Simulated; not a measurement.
# Eu2As2Ag2, PBE: a self-consistent calculation at fixed positions

Program: an electronic-structure code (development build), plane waves with its own PAW datasets. The cell is a slab in vacuum. It was generated, and needn't be a real material.

## Input

Lengths are in Å, energies in eV and positions fractional. Keys for the starting density, mixing and convergence are left out.

```yaml
crystal:
  lattice:
    - [4.521212, 0.0, 0.0]
    - [2.060203, 8.829148, 0.0]
    - [0.0, 0.0, 14.153508]
  atoms:
    - { symbol: Eu, position: [0.119281, 0.036563, 0.063202] }
    - { symbol: Eu, position: [0.33763, 0.63565, 0.191839] }
    - { symbol: As, position: [0.424734, 0.310465, 0.07488] }
    - { symbol: As, position: [0.758317, 0.77564, 0.04232] }
    - { symbol: Ag, position: [0.665358, 0.8959, 0.200816] }
    - { symbol: Ag, position: [0.956706, 0.369312, 0.180391] }
kpoints:
  mp_grid: { grid: [4, 2, 1], shift: [0.0, 0.0, 0.0] }
magnetization:
  spin_polarized: false
scf:
  occupations: { method: fermi_dirac }
  lower_state_search: "off"
hamiltonian:
  pseudopotentials: { kind: paw }
  xc: pbe
basis:
  ecutwfc: 420
```

## Result

- Free energy: -42412.2699 eV per cell, -7068.7117 eV per atom (its zero depends on the PAW datasets)
- Energy extrapolated to zero smearing: -42411.3357 eV per cell
- Valence electrons: 102
- k-points at the start of the run: 6
- Spin: not polarised

Electrons near each atom are the smooth valence density's integral over a sphere (radii in Å: Eu 1.40, As 1.40, Ag 1.40). The spheres may overlap, only waves up to 11 Å⁻¹ are summed, and the values aren't ionic charges.

| Atom | Electrons |
|---|---|
| Eu 1 | 14.65 |
| Eu 2 | 14.66 |
| As 3 | 13.85 |
| As 4 | 13.90 |
| Ag 5 | 18.06 |
| Ag 6 | 17.99 |

Long-wave Fourier components of the smooth valence density, as its integral over the cell times exp(-iG·r), in electrons:

| h k l | d, Å | Re | Im |
|---|---|---|---|
| 0 0 1 | 14.153 | 61.9 | -66.8 |
| 0 1 0 | 8.829 | 3.87 | 6.73 |
| 0 1 1 | 7.491 | 11.9 | 3.29 |
| 0 1 -1 | 7.491 | 1.10 | -2.23 |
| 0 0 2 | 7.077 | -5.98 | -62.6 |
| 0 1 2 | 5.522 | 9.49 | -5.87 |
| 0 1 -2 | 5.522 | 13.5 | -6.64 |
| 0 0 3 | 4.718 | -24.2 | -14.2 |
| 0 2 0 | 4.415 | -8.23 | 25.1 |
| 1 0 0 | 4.403 | -0.77 | 5.16 |
| 1 1 0 | 4.355 | -15.5 | -1.25 |
| 0 2 1 | 4.214 | 10.6 | 14.4 |
| 0 2 -1 | 4.214 | -27.9 | 11.2 |
| 1 0 1 | 4.204 | 4.68 | 2.36 |

This state isn't known to be the ground state.
